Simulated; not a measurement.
# Bi4Os2Pd2, PBE: a self-consistent calculation at fixed positions

Program: an electronic-structure code (development build), plane waves with its own PAW datasets. The cell is a known structure type with other elements put in, at an estimated volume. It was generated, and needn't be a real material.

## Input

Lengths are in Å, energies in eV and positions fractional. Keys for the starting density, mixing and convergence are left out.

```yaml
crystal:
  lattice:
    - [4.36373, 0.0, 0.0]
    - [0.0, 4.36373, 0.0]
    - [0.0, 0.0, 9.36988]
  atoms:
    - { symbol: Bi, position: [0.25, 0.25, 0.8189] }
    - { symbol: Bi, position: [0.75, 0.75, 0.1811] }
    - { symbol: Os, position: [0.75, 0.75, 0.7615] }
    - { symbol: Os, position: [0.25, 0.25, 0.2385] }
    - { symbol: Bi, position: [0.75, 0.25, 0.5] }
    - { symbol: Bi, position: [0.25, 0.75, 0.5] }
    - { symbol: Pd, position: [0.75, 0.25, 0.0] }
    - { symbol: Pd, position: [0.25, 0.75, 0.0] }
kpoints:
  mp_grid: { grid: [4, 4, 2], shift: [0.5, 0.5, 0.5] }
magnetization:
  spin_polarized: false
scf:
  occupations: { method: fermi_dirac }
  lower_state_search: "off"
hamiltonian:
  pseudopotentials: { kind: paw }
  xc: pbe
basis:
  ecutwfc: 420
```

## Result

- Free energy: -86295.2389 eV per cell, -10786.9049 eV per atom (its zero depends on the PAW datasets)
- Energy extrapolated to zero smearing: -86295.0702 eV per cell
- Valence electrons: 128
- k-points at the start of the run: 3
- Spin: not polarised

Electrons near each atom are the smooth valence density's integral over a sphere (radii in Å: Bi 1.40, Os 1.40, Pd 1.40). The spheres may overlap, only waves up to 11 Å⁻¹ are summed, and the values aren't ionic charges.

| Atom | Electrons |
|---|---|
| Bi 1 | 12.87 |
| Bi 2 | 12.87 |
| Os 3 | 14.42 |
| Os 4 | 14.42 |
| Bi 5 | 12.83 |
| Bi 6 | 12.83 |
| Pd 7 | 17.31 |
| Pd 8 | 17.31 |

Long-wave Fourier components of the smooth valence density, as its integral over the cell times exp(-iG·r), in electrons:

| h k l | d, Å | Re | Im |
|---|---|---|---|
| 0 0 1 | 9.370 | 20.4 | 0.00 |
| 0 0 2 | 4.685 | 12.8 | 0.00 |
| 0 1 1 | 3.956 | -4.56 | 0.00 |
| 0 1 -1 | 3.956 | 4.56 | 0.00 |
| 1 0 1 | 3.956 | -4.56 | 0.00 |
| 1 0 -1 | 3.956 | 4.56 | 0.00 |
| 0 1 2 | 3.193 | 10.0 | 0.00 |
| 0 1 -2 | 3.193 | -10.0 | 0.00 |
| 1 0 2 | 3.193 | 10.0 | 0.00 |
| 1 0 -2 | 3.193 | -10.0 | 0.00 |
| 0 0 3 | 3.123 | -12.2 | 0.00 |
| 1 1 0 | 3.086 | 5.26 | 0.00 |
| 1 -1 0 | 3.086 | -5.26 | 0.00 |
| 1 1 1 | 2.931 | -0.18 | 0.00 |

This state isn't known to be the ground state.
